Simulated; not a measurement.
# Ir8Ca4, a composed functional: a self-consistent calculation at fixed positions

Program: an electronic-structure code (development build), plane waves with its own PAW datasets. The cell is a known structure type with other elements put in, at an estimated volume. It was generated, and needn't be a real material.

## Input

Lengths are in Å, energies in eV and positions fractional. Keys for the starting density, mixing and convergence are left out.

```yaml
crystal:
  lattice:
    - [3.057666, 5.296029, 0.0]
    - [-3.057666, 5.296029, 0.0]
    - [0.0, 0.0, 9.920494]
  atoms:
    - { symbol: Ir, position: [0.0, 0.0, 0.0] }
    - { symbol: Ir, position: [0.0, 0.0, 0.5] }
    - { symbol: Ir, position: [0.83119, 0.83119, 0.25] }
    - { symbol: Ir, position: [0.16881, 0.66238, 0.75] }
    - { symbol: Ir, position: [0.33762, 0.83119, 0.25] }
    - { symbol: Ir, position: [0.16881, 0.16881, 0.75] }
    - { symbol: Ir, position: [0.83119, 0.33762, 0.25] }
    - { symbol: Ir, position: [0.66238, 0.16881, 0.75] }
    - { symbol: Ca, position: [0.3333, 0.3334, 0.06193] }
    - { symbol: Ca, position: [0.6666, 0.6667, 0.56193] }
    - { symbol: Ca, position: [0.3333, 0.3334, 0.43807] }
    - { symbol: Ca, position: [0.6667, 0.6667, 0.93807] }
kpoints:
  mp_grid: { grid: [4, 4, 2], shift: [0.0, 0.0, 0.0] }
magnetization:
  spin_polarized: false
scf:
  occupations: { method: gaussian, width: 0.0748 }
  lower_state_search: "off"
hamiltonian:
  pseudopotentials: { kind: paw }
  xc:
    exchange: { pbe: { weight: 1.0, kappa: 0.791, mu: 0.212 } }
    correlation: pbe
basis:
  ecutwfc: 420
```

## Result

- Free energy: -102639.2546 eV per cell, -8553.2712 eV per atom (its zero depends on the PAW datasets)
- Energy extrapolated to zero smearing: -102639.2406 eV per cell
- Valence electrons: 176
- k-points at the start of the run: 14
- Spin: not polarised

Electrons near each atom are the smooth valence density's integral over a sphere (radii in Å: Ir 1.40, Ca 1.40). The spheres may overlap, only waves up to 11 Å⁻¹ are summed, and the values aren't ionic charges.

| Atom | Electrons |
|---|---|
| Ir 1 | 15.42 |
| Ir 2 | 15.42 |
| Ir 3 | 15.44 |
| Ir 4 | 15.44 |
| Ir 5 | 15.44 |
| Ir 6 | 15.44 |
| Ir 7 | 15.44 |
| Ir 8 | 15.44 |
| Ca 9 | 8.27 |
| Ca 10 | 8.27 |
| Ca 11 | 8.27 |
| Ca 12 | 8.27 |

Long-wave Fourier components of the smooth valence density, as the integral over the cell of the density times exp(-iG·r), in electrons:

| h k l | d, Å | Re | Im |
|---|---|---|---|
| 0 1 0 | 5.296 | 25.5 | 0.01 |
| 1 0 0 | 5.296 | 25.5 | 0.00 |
| 1 1 0 | 5.296 | 25.5 | 0.00 |
| 0 0 2 | 4.960 | -33.7 | 0.00 |
| 0 1 1 | 4.672 | 14.3 | 0.00 |
| 0 1 -1 | 4.672 | -14.3 | 0.00 |
| 1 0 1 | 4.672 | 14.3 | 0.00 |
| 1 0 -1 | 4.672 | -14.3 | 0.00 |
| 1 1 1 | 4.672 | -14.3 | 0.00 |
| 1 1 -1 | 4.672 | 14.3 | 0.00 |
| 0 1 2 | 3.620 | 3.76 | 0.00 |
| 0 1 -2 | 3.620 | 3.76 | 0.00 |
| 1 0 2 | 3.620 | 3.76 | 0.00 |
| 1 0 -2 | 3.620 | 3.76 | 0.00 |

This state isn't known to be the ground state.
